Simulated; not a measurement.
# B3NaBa4N6, PBE: a self-consistent calculation at fixed positions

Program: an electronic-structure code (development build), plane waves with its own PAW datasets. The cell is strained, with displaced atoms. It was generated, and needn't be a real material.

## Input

Lengths are in Å, energies in eV and positions fractional. Keys for the starting density, mixing and convergence are left out.

```yaml
crystal:
  lattice:
    - [-3.919469, 4.054541, 4.005191]
    - [3.880772, -3.932518, 3.844471]
    - [3.96829, 3.981339, -3.883168]
  atoms:
    - { symbol: B, position: [0.031672, 0.528923, 0.503278] }
    - { symbol: B, position: [0.496364, 0.002835, 0.514917] }
    - { symbol: B, position: [0.509628, 0.505168, 0.011552] }
    - { symbol: Na, position: [0.998647, 0.987721, 0.99637] }
    - { symbol: Ba, position: [0.490616, 0.494996, 0.516883] }
    - { symbol: Ba, position: [0.512762, 0.014992, 0.00086] }
    - { symbol: Ba, position: [0.997862, 0.008747, 0.481105] }
    - { symbol: Ba, position: [0.983604, 0.494021, 0.99112] }
    - { symbol: "N", position: [0.0071, 0.321441, 0.325571] }
    - { symbol: "N", position: [0.333484, 0.994287, 0.344936] }
    - { symbol: "N", position: [0.00917, 0.684538, 0.667666] }
    - { symbol: "N", position: [0.675251, 0.994174, 0.674865] }
    - { symbol: "N", position: [0.321661, 0.330933, 0.99407] }
    - { symbol: "N", position: [0.669011, 0.665327, 0.001842] }
kpoints:
  mp_grid: { grid: [3, 3, 3], shift: [0.0, 0.5, 0.0] }
magnetization:
  spin_polarized: false
scf:
  occupations: { method: fermi_dirac, width: 0.0144 }
  lower_state_search: "off"
hamiltonian:
  pseudopotentials: { kind: paw }
  xc: pbe
basis:
  ecutwfc: 420
```

## Result

- Free energy: -28069.3293 eV per cell, -2004.9521 eV per atom (its zero depends on the PAW datasets)
- Energy extrapolated to zero smearing: -28069.3293 eV per cell
- Valence electrons: 88
- k-points at the start of the run: 14
- Spin: not polarised

Electrons near each atom are the smooth valence density's integral over a sphere (radii in Å: B 1.15, Na 1.40, Ba 1.40, N 1.02). The spheres may overlap, only waves up to 11 Å⁻¹ are summed, and the values aren't ionic charges.

| Atom | Electrons |
|---|---|
| B 1 | 4.09 |
| B 2 | 4.35 |
| B 3 | 4.54 |
| Na 4 | 8.34 |
| Ba 5 | 7.40 |
| Ba 6 | 7.40 |
| Ba 7 | 7.42 |
| Ba 8 | 7.40 |
| N 9 | 4.98 |
| N 10 | 5.10 |
| N 11 | 5.02 |
| N 12 | 5.00 |
| N 13 | 5.01 |
| N 14 | 5.15 |

Long-wave Fourier components of the smooth valence density, as the integral over the cell of the density times exp(-iG·r), in electrons:

| h k l | d, Å | Re | Im |
|---|---|---|---|
| 1 0 0 | 5.702 | 6.30 | 0.15 |
| 0 0 1 | 5.649 | 5.98 | 0.87 |
| 1 -1 0 | 5.579 | 6.74 | 0.06 |
| 1 0 -1 | 5.577 | 6.06 | 3.83 |
| 0 1 -1 | 5.529 | 5.41 | 0.57 |
| 0 1 0 | 5.521 | 6.56 | -0.12 |
| 1 -1 1 | 4.016 | 4.58 | -1.21 |
| 1 -1 -1 | 3.924 | 3.98 | -0.61 |
| 1 1 -1 | 3.923 | 4.60 | -0.07 |
| 1 0 1 | 3.296 | -5.50 | 1.24 |
| 2 -1 0 | 3.280 | -5.21 | -0.34 |
| 2 0 -1 | 3.253 | -5.76 | -0.11 |
| 1 1 0 | 3.244 | -5.29 | 1.28 |
| 0 1 -2 | 3.239 | -6.36 | -1.93 |

This state isn't known to be the ground state.
